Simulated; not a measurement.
# HoClO4Bi2, PBE: a self-consistent calculation at fixed positions

Program: an electronic-structure code (development build), plane waves with its own PAW datasets. The cell is strained, with displaced atoms. It was generated, and needn't be a real material.

## Input

Lengths are in Å, energies in eV and positions fractional. Keys for the starting density, mixing and convergence are left out.

```yaml
crystal:
  lattice:
    - [3.805814, 0.038927, -0.045609]
    - [0.038927, 3.740632, -0.020296]
    - [-0.105274, -0.046847, 8.825361]
  atoms:
    - { symbol: Ho, position: [0.975067, 0.9937, 0.0075] }
    - { symbol: Cl, position: [0.973568, 0.015506, 0.502053] }
    - { symbol: O, position: [0.531957, 0.026143, 0.8397] }
    - { symbol: O, position: [0.977442, 0.488465, 0.859207] }
    - { symbol: O, position: [0.503463, 0.981365, 0.158291] }
    - { symbol: O, position: [0.01463, 0.507383, 0.164522] }
    - { symbol: Bi, position: [0.525831, 0.518027, 0.718442] }
    - { symbol: Bi, position: [0.469184, 0.47988, 0.28329] }
kpoints:
  mp_grid: { grid: [5, 5, 2], shift: [0.0, 0.5, 0.5] }
magnetization:
  spin_polarized: false
scf:
  occupations: { method: fermi_dirac }
  lower_state_search: "off"
hamiltonian:
  pseudopotentials: { kind: paw }
  xc: pbe
basis:
  ecutwfc: 420
```

## Result

- Free energy: -39463.3092 eV per cell, -4932.9137 eV per atom (its zero depends on the PAW datasets)
- Energy extrapolated to zero smearing: -39462.9838 eV per cell
- Valence electrons: 82
- k-points at the start of the run: 25
- Spin: not polarised

Electrons near each atom are the smooth valence density's integral over a sphere (radii in Å: Ho 1.40, Cl 1.28, O 0.95, Bi 1.40). The spheres may overlap, only waves up to 11 Å⁻¹ are summed, and the values aren't ionic charges.

| Atom | Electrons |
|---|---|
| Ho 1 | 19.12 |
| Cl 2 | 6.22 |
| O 3 | 5.75 |
| O 4 | 5.72 |
| O 5 | 5.75 |
| O 6 | 5.78 |
| Bi 7 | 12.85 |
| Bi 8 | 12.95 |

Long-wave Fourier components of the smooth valence density, as the integral over the cell of the density times exp(-iG·r), in electrons:

| h k l | d, Å | Re | Im |
|---|---|---|---|
| 0 0 1 | 8.823 | 20.6 | -1.27 |
| 0 0 2 | 4.412 | -5.88 | -0.97 |
| 1 0 0 | 3.804 | 1.03 | 4.28 |
| 0 1 0 | 3.740 | 1.00 | -0.32 |
| 1 0 -1 | 3.524 | 19.3 | 3.59 |
| 1 0 1 | 3.464 | 9.93 | 1.36 |
| 0 1 -1 | 3.456 | 14.4 | 1.03 |
| 0 1 1 | 3.431 | 13.5 | 0.57 |
| 0 0 3 | 2.941 | 1.41 | -0.14 |
| 1 0 -2 | 2.916 | 31.3 | 3.39 |
| 0 1 -2 | 2.867 | 26.9 | 2.33 |
| 1 0 2 | 2.848 | 29.7 | 1.51 |
| 0 1 2 | 2.838 | 31.3 | -1.64 |
| 1 1 0 | 2.695 | 12.2 | 3.74 |

This state isn't known to be the ground state. Spin polarisation was switched off, and a magnetic state may lie much lower.
